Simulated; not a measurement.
# Pt4Hg2Se6, a composed functional: a self-consistent calculation at fixed positions

Program: an electronic-structure code (development build), plane waves with its own PAW datasets. The cell is strained, with displaced atoms. It was generated, and needn't be a real material.

## Input

Lengths are in Å, energies in eV and positions fractional. Keys for the starting density, mixing and convergence are left out.

```yaml
crystal:
  lattice:
    - [7.361672, -0.063739, 0.033509]
    - [-0.063739, 7.505171, -0.017268]
    - [0.02415, -0.012445, 5.214176]
  atoms:
    - { symbol: Pt, position: [0.991558, 0.015058, 0.994643] }
    - { symbol: Pt, position: [0.488786, 0.976777, 0.009886] }
    - { symbol: Pt, position: [0.985748, 0.49133, 0.025076] }
    - { symbol: Pt, position: [0.489555, 0.494378, 0.993657] }
    - { symbol: Hg, position: [0.340356, 0.664287, 0.328894] }
    - { symbol: Hg, position: [0.690938, 0.340823, 0.676552] }
    - { symbol: Se, position: [0.807795, 0.168378, 0.23889] }
    - { symbol: Se, position: [0.820739, 0.603126, 0.265163] }
    - { symbol: Se, position: [0.34349, 0.149389, 0.253245] }
    - { symbol: Se, position: [0.176369, 0.811006, 0.703076] }
    - { symbol: Se, position: [0.619173, 0.797948, 0.714796] }
    - { symbol: Se, position: [0.182099, 0.34881, 0.718367] }
kpoints:
  mp_grid: { grid: [3, 3, 4], shift: [0.5, 0.5, 0.5] }
magnetization:
  spin_polarized: false
scf:
  occupations: { method: fermi_dirac, width: 0.0235 }
  lower_state_search: "off"
hamiltonian:
  pseudopotentials: { kind: paw }
  xc:
    exchange: { pbe: { weight: 1.0, kappa: 0.584, mu: 0.2653 } }
    correlation: pbesol
basis:
  ecutwfc: 420
```

## Result

- Free energy: -111106.6294 eV per cell, -9258.8858 eV per atom (its zero depends on the PAW datasets)
- Energy extrapolated to zero smearing: -111106.6200 eV per cell
- Valence electrons: 208
- k-points at the start of the run: 18
- Spin: not polarised

Electrons near each atom are the smooth valence density's integral over a sphere (radii in Å: Pt 1.40, Hg 1.40, Se 1.40). The spheres may overlap, only waves up to 11 Å⁻¹ are summed, and the values aren't ionic charges.

| Atom | Electrons |
|---|---|
| Pt 1 | 16.94 |
| Pt 2 | 17.26 |
| Pt 3 | 17.51 |
| Pt 4 | 16.91 |
| Hg 5 | 18.70 |
| Hg 6 | 18.61 |
| Se 7 | 15.12 |
| Se 8 | 15.87 |
| Se 9 | 15.23 |
| Se 10 | 14.88 |
| Se 11 | 15.04 |
| Se 12 | 14.87 |

Long-wave Fourier components of the smooth valence density, as the integral over the cell of the density times exp(-iG·r), in electrons:

| h k l | d, Å | Re | Im |
|---|---|---|---|
| 0 1 0 | 7.504 | -14.0 | -0.39 |
| 1 0 0 | 7.361 | -11.2 | -0.09 |
| 1 -1 0 | 5.300 | -15.1 | 2.93 |
| 0 0 1 | 5.214 | 34.0 | -2.94 |
| 1 1 0 | 5.210 | 9.61 | -16.3 |
| 0 1 -1 | 4.291 | 11.5 | -4.51 |
| 1 0 1 | 4.273 | 8.10 | 3.10 |
| 0 1 1 | 4.273 | 4.43 | -8.47 |
| 1 0 -1 | 4.237 | 3.03 | 4.11 |
| 0 2 0 | 3.752 | 8.04 | -2.88 |
| 1 -1 1 | 3.735 | 1.52 | 8.35 |
| 1 -1 -1 | 3.699 | 10.4 | -4.28 |
| 1 1 1 | 3.692 | -9.27 | 3.12 |
| 2 0 0 | 3.680 | -2.12 | 8.07 |

This state isn't known to be the ground state.
